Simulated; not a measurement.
# Ge4Ni2Tb2, PBE: a self-consistent calculation at fixed positions

Program: an electronic-structure code (development build), plane waves with its own PAW datasets. The cell is strained, with displaced atoms. It was generated, and needn't be a real material.

## Input

Lengths are in Å, energies in eV and positions fractional. Keys for the starting density, mixing and convergence are left out.

```yaml
crystal:
  lattice:
    - [4.193615, 0.023564, -0.001682]
    - [2.049888, -8.225276, -0.085314]
    - [0.00165, -0.041631, -4.10787]
  atoms:
    - { symbol: Ge, position: [0.447462, 0.088903, 0.741824] }
    - { symbol: Ge, position: [0.584392, 0.878565, 0.259733] }
    - { symbol: Ge, position: [0.804922, 0.499424, 0.756009] }
    - { symbol: Ge, position: [0.253709, 0.511972, 0.224336] }
    - { symbol: Ni, position: [0.316685, 0.357748, 0.740608] }
    - { symbol: Ni, position: [0.704595, 0.630811, 0.307149] }
    - { symbol: Tb, position: [0.101137, 0.808144, 0.700642] }
    - { symbol: Tb, position: [0.898498, 0.192195, 0.305874] }
kpoints:
  mp_grid: { grid: [5, 3, 5], shift: [0.5, 0.5, 0.5] }
magnetization:
  spin_polarized: false
scf:
  occupations: { method: fermi_dirac }
  lower_state_search: "off"
hamiltonian:
  pseudopotentials: { kind: paw }
  xc: pbe
basis:
  ecutwfc: 420
```

## Result

- Free energy: -48740.7181 eV per cell, -6092.5898 eV per atom (its zero depends on the PAW datasets)
- Energy extrapolated to zero smearing: -48739.8982 eV per cell
- Valence electrons: 130
- k-points at the start of the run: 38
- Spin: not polarised

Electrons near each atom are the smooth valence density's integral over a sphere (radii in Å: Ge 1.40, Ni 1.38, Tb 1.40). The spheres may overlap, only waves up to 11 Å⁻¹ are summed, and the values aren't ionic charges.

| Atom | Electrons |
|---|---|
| Ge 1 | 13.19 |
| Ge 2 | 13.41 |
| Ge 3 | 13.42 |
| Ge 4 | 13.22 |
| Ni 5 | 18.09 |
| Ni 6 | 18.48 |
| Tb 7 | 16.97 |
| Tb 8 | 16.85 |

Long-wave Fourier components of the smooth valence density, as its integral over the cell times exp(-iG·r), in electrons:

| h k l | d, Å | Re | Im |
|---|---|---|---|
| 0 1 0 | 8.235 | -15.7 | 2.24 |
| 0 2 0 | 4.118 | 2.10 | -0.74 |
| 0 0 1 | 4.107 | -14.7 | 1.32 |
| 1 0 0 | 4.075 | -4.57 | 2.11 |
| 1 1 0 | 4.053 | -15.6 | 1.02 |
| 0 1 1 | 3.706 | 10.1 | -1.24 |
| 0 1 -1 | 3.646 | -14.2 | -4.18 |
| 1 -1 0 | 3.351 | 6.67 | -0.27 |
| 1 2 0 | 3.314 | 11.7 | -1.60 |
| 0 2 1 | 2.938 | -15.7 | 5.86 |
| 1 0 -1 | 2.899 | -29.8 | -6.31 |
| 1 1 1 | 2.893 | -22.5 | 1.09 |
| 1 0 1 | 2.887 | 23.3 | -4.53 |
| 0 2 -1 | 2.879 | 30.8 | 1.94 |

This state isn't known to be the ground state.
